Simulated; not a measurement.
# Fe2B2O6, PBE: a self-consistent calculation at fixed positions

Program: an electronic-structure code (development build), plane waves with its own PAW datasets. The cell is disordered. It was generated, and needn't be a real material.

## Input

Lengths are in Å, energies in eV and positions fractional. Keys for the starting density, mixing and convergence are left out.

```yaml
crystal:
  lattice:
    - [4.451868, 0.859979, -0.585159]
    - [-1.097082, 3.836024, -0.796658]
    - [0.295265, -0.186901, 5.687136]
  atoms:
    - { symbol: Fe, position: [0.65184, 0.359588, 0.267017] }
    - { symbol: Fe, position: [0.462606, 0.912795, 0.614061] }
    - { symbol: B, position: [0.116239, 0.253676, 0.93979] }
    - { symbol: B, position: [0.967808, 0.13871, 0.564249] }
    - { symbol: O, position: [0.358565, 0.888492, 0.015501] }
    - { symbol: O, position: [0.750289, 0.770112, 0.04515] }
    - { symbol: O, position: [0.92789, 0.718677, 0.752521] }
    - { symbol: O, position: [0.075395, 0.049987, 0.224042] }
    - { symbol: O, position: [0.191514, 0.621359, 0.246252] }
    - { symbol: O, position: [0.461661, 0.480816, 0.824995] }
kpoints:
  mp_grid: { grid: [4, 5, 3], shift: [0.0, 0.5, 0.0] }
magnetization:
  spin_polarized: false
scf:
  occupations: { method: fermi_dirac }
  lower_state_search: "off"
hamiltonian:
  pseudopotentials: { kind: paw }
  xc: pbe
basis:
  ecutwfc: 420
```

## Result

- Free energy: -12648.0972 eV per cell, -1264.8097 eV per atom (its zero depends on the PAW datasets)
- Energy extrapolated to zero smearing: -12647.8645 eV per cell
- Valence electrons: 74
- k-points at the start of the run: 31
- Spin: not polarised

Electrons near each atom are the smooth valence density's integral over a sphere (radii in Å: Fe 1.40, B 1.15, O 0.95). The spheres may overlap, only waves up to 11 Å⁻¹ are summed, and the values aren't ionic charges.

| Atom | Electrons |
|---|---|
| Fe 1 | 14.97 |
| Fe 2 | 15.06 |
| B 3 | 2.18 |
| B 4 | 2.17 |
| O 5 | 5.38 |
| O 6 | 5.31 |
| O 7 | 5.32 |
| O 8 | 5.39 |
| O 9 | 5.37 |
| O 10 | 5.39 |

Long-wave Fourier components of the smooth valence density, as its integral over the cell times exp(-iG·r), in electrons:

| h k l | d, Å | Re | Im |
|---|---|---|---|
| 0 0 1 | 5.503 | 1.85 | -5.56 |
| 1 0 0 | 4.540 | -14.7 | 1.97 |
| 0 1 0 | 3.936 | 3.42 | 7.92 |
| 1 0 -1 | 3.690 | -0.26 | 4.91 |
| 0 1 -1 | 3.656 | 7.96 | -5.50 |
| 1 0 1 | 3.340 | 10.4 | -5.16 |
| 1 -1 0 | 3.104 | -6.88 | -8.40 |
| 0 1 1 | 2.882 | -16.8 | 10.3 |
| 1 -1 1 | 2.861 | 2.13 | -1.52 |
| 1 1 0 | 2.859 | 5.23 | -7.79 |
| 1 1 -1 | 2.834 | 0.77 | 20.8 |
| 0 0 2 | 2.751 | -14.8 | -9.48 |
| 0 1 -2 | 2.572 | 3.99 | 23.5 |
| 1 -1 -1 | 2.569 | 17.9 | -1.75 |

This state isn't known to be the ground state.
